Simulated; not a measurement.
# Tl4Cl4, a composed functional: a self-consistent calculation at fixed positions

Program: an electronic-structure code (development build), plane waves with its own PAW datasets. The cell is strained, with displaced atoms. It was generated, and needn't be a real material.

## Input

Lengths are in Å, energies in eV and positions fractional. Keys for the starting density, mixing and convergence are left out.

```yaml
crystal:
  lattice:
    - [3.874838, 4.077615, -3.817296]
    - [-3.908111, 4.156834, 3.863241]
    - [3.835887, 0.006336, 3.784682]
  atoms:
    - { symbol: Tl, position: [0.054721, 0.015956, 0.990022] }
    - { symbol: Tl, position: [0.49365, 0.50732, 0.971842] }
    - { symbol: Tl, position: [0.730847, 0.235324, 0.482056] }
    - { symbol: Tl, position: [0.230369, 0.721339, 0.485839] }
    - { symbol: Cl, position: [0.263607, 0.286133, 0.44595] }
    - { symbol: Cl, position: [0.756808, 0.765368, 0.525178] }
    - { symbol: Cl, position: [0.547698, 0.974454, 0.01641] }
    - { symbol: Cl, position: [0.978151, 0.51247, 0.001452] }
kpoints:
  mp_grid: { grid: [3, 3, 4], shift: [0.0, 0.0, 0.5] }
magnetization:
  spin_polarized: false
scf:
  occupations: { method: fermi_dirac, width: 0.0238 }
  lower_state_search: "off"
hamiltonian:
  pseudopotentials: { kind: paw }
  xc: { exchange: slater, correlation: lyp }
basis:
  ecutwfc: 420
```

## Result

- Free energy: -48257.5570 eV per cell, -6032.1946 eV per atom (its zero depends on the PAW datasets)
- Energy extrapolated to zero smearing: -48257.5570 eV per cell
- Valence electrons: 80
- k-points at the start of the run: 18
- Spin: not polarised

Electrons near each atom are the smooth valence density's integral over a sphere (radii in Å: Tl 1.40, Cl 1.28). The spheres may overlap, only waves up to 11 Å⁻¹ are summed, and the values aren't ionic charges.

| Atom | Electrons |
|---|---|
| Tl 1 | 11.07 |
| Tl 2 | 11.09 |
| Tl 3 | 11.08 |
| Tl 4 | 11.08 |
| Cl 5 | 6.07 |
| Cl 6 | 6.06 |
| Cl 7 | 6.06 |
| Cl 8 | 6.06 |

Long-wave Fourier components of the smooth valence density, as its integral over the cell times exp(-iG·r), in electrons:

| h k l | d, Å | Re | Im |
|---|---|---|---|
| 0 1 0 | 6.622 | -1.87 | 0.90 |
| 1 0 0 | 6.533 | -0.66 | -1.43 |
| 1 -1 0 | 5.466 | 0.35 | 1.12 |
| 0 0 1 | 5.388 | 0.29 | -1.24 |
| 0 1 -1 | 4.192 | 3.91 | 1.40 |
| 1 0 1 | 4.177 | -1.86 | -1.93 |
| 0 1 1 | 4.167 | -1.18 | -0.58 |
| 1 0 -1 | 4.137 | 1.75 | -1.12 |
| 1 1 0 | 4.117 | 15.0 | 3.24 |
| 1 -1 1 | 3.863 | 16.5 | 2.03 |
| 1 -1 -1 | 3.812 | 15.6 | -4.76 |
| 1 -2 0 | 3.350 | 0.99 | 0.98 |
| 2 -1 0 | 3.315 | -1.26 | -9.20 |
| 0 2 0 | 3.311 | 0.64 | -3.06 |

This state isn't known to be the ground state.
